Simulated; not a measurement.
# SbBO4, a composed functional: a self-consistent calculation at fixed positions

Program: an electronic-structure code (development build), plane waves with its own PAW datasets. The cell is a known structure type with other elements put in, at an estimated volume, with no exact symmetry. It was generated, and needn't be a real material.

## Input

Lengths are in Å, energies in eV and positions fractional. Keys for the starting density, mixing and convergence are left out.

```yaml
crystal:
  lattice:
    - [0.0103835, 4.58094242, -0.11666235]
    - [4.63636291, 0.0103835, -0.02139513]
    - [2.33968161, 2.3845862, -3.66537649]
  atoms:
    - { symbol: Sb, position: [0.997992, 0.997033, 0.996149] }
    - { symbol: B, position: [0.745776, 0.249668, 0.491188] }
    - { symbol: O, position: [0.40631, 0.297854, 0.70517] }
    - { symbol: O, position: [0.709313, 0.129285, 0.271458] }
    - { symbol: O, position: [0.888658, 0.982614, 0.705942] }
    - { symbol: O, position: [0.015036, 0.600404, 0.282574] }
kpoints:
  mp_grid: { grid: [5, 5, 5], shift: [0.0, 0.0, 0.5] }
magnetization:
  spin_polarized: false
scf:
  occupations: { method: gaussian, width: 0.0189 }
  lower_state_search: "off"
hamiltonian:
  pseudopotentials: { kind: paw }
  xc:
    exchange: { pbe: { weight: 1.0, kappa: 1.119, mu: 0.1515 } }
    correlation: { pbe: { weight: 1.0, beta: 0.0693 } }
basis:
  ecutwfc: 420
```

## Result

- Free energy: -8826.0968 eV per cell, -1471.0161 eV per atom (its zero depends on the PAW datasets)
- Energy extrapolated to zero smearing: -8826.0968 eV per cell
- Valence electrons: 42
- k-points at the start of the run: 63
- Spin: not polarised

Electrons near each atom are the smooth valence density's integral over a sphere (radii in Å: Sb 1.40, B 1.15, O 0.95). The spheres may overlap, only waves up to 11 Å⁻¹ are summed, and the values aren't ionic charges.

| Atom | Electrons |
|---|---|
| Sb 1 | 15.52 |
| B 2 | 4.35 |
| O 3 | 6.02 |
| O 4 | 5.97 |
| O 5 | 5.87 |
| O 6 | 5.94 |

Long-wave Fourier components of the smooth valence density, as its integral over the cell times exp(-iG·r), in electrons:

| h k l | d, Å | Re | Im |
|---|---|---|---|
| 1 0 1 | 3.951 | 13.7 | -5.92 |
| 0 1 1 | 3.912 | 13.0 | 7.11 |
| 0 1 0 | 3.880 | 13.2 | -6.37 |
| 1 0 0 | 3.775 | 13.5 | 6.49 |
| 0 0 1 | 3.593 | 4.01 | -0.07 |
| 1 1 1 | 3.264 | 7.32 | -0.14 |
| 1 -1 0 | 3.250 | 7.44 | -0.60 |
| 1 1 2 | 2.468 | 9.06 | -11.9 |
| 1 -1 1 | 2.446 | 7.72 | 13.1 |
| 1 -1 -1 | 2.376 | 7.08 | -12.3 |
| 1 1 0 | 2.367 | 8.49 | 12.3 |
| 0 2 1 | 2.318 | -2.38 | 0.50 |
| 2 0 1 | 2.288 | -2.23 | 0.48 |
| 1 0 2 | 2.167 | 3.72 | -1.03 |

This state isn't known to be the ground state.
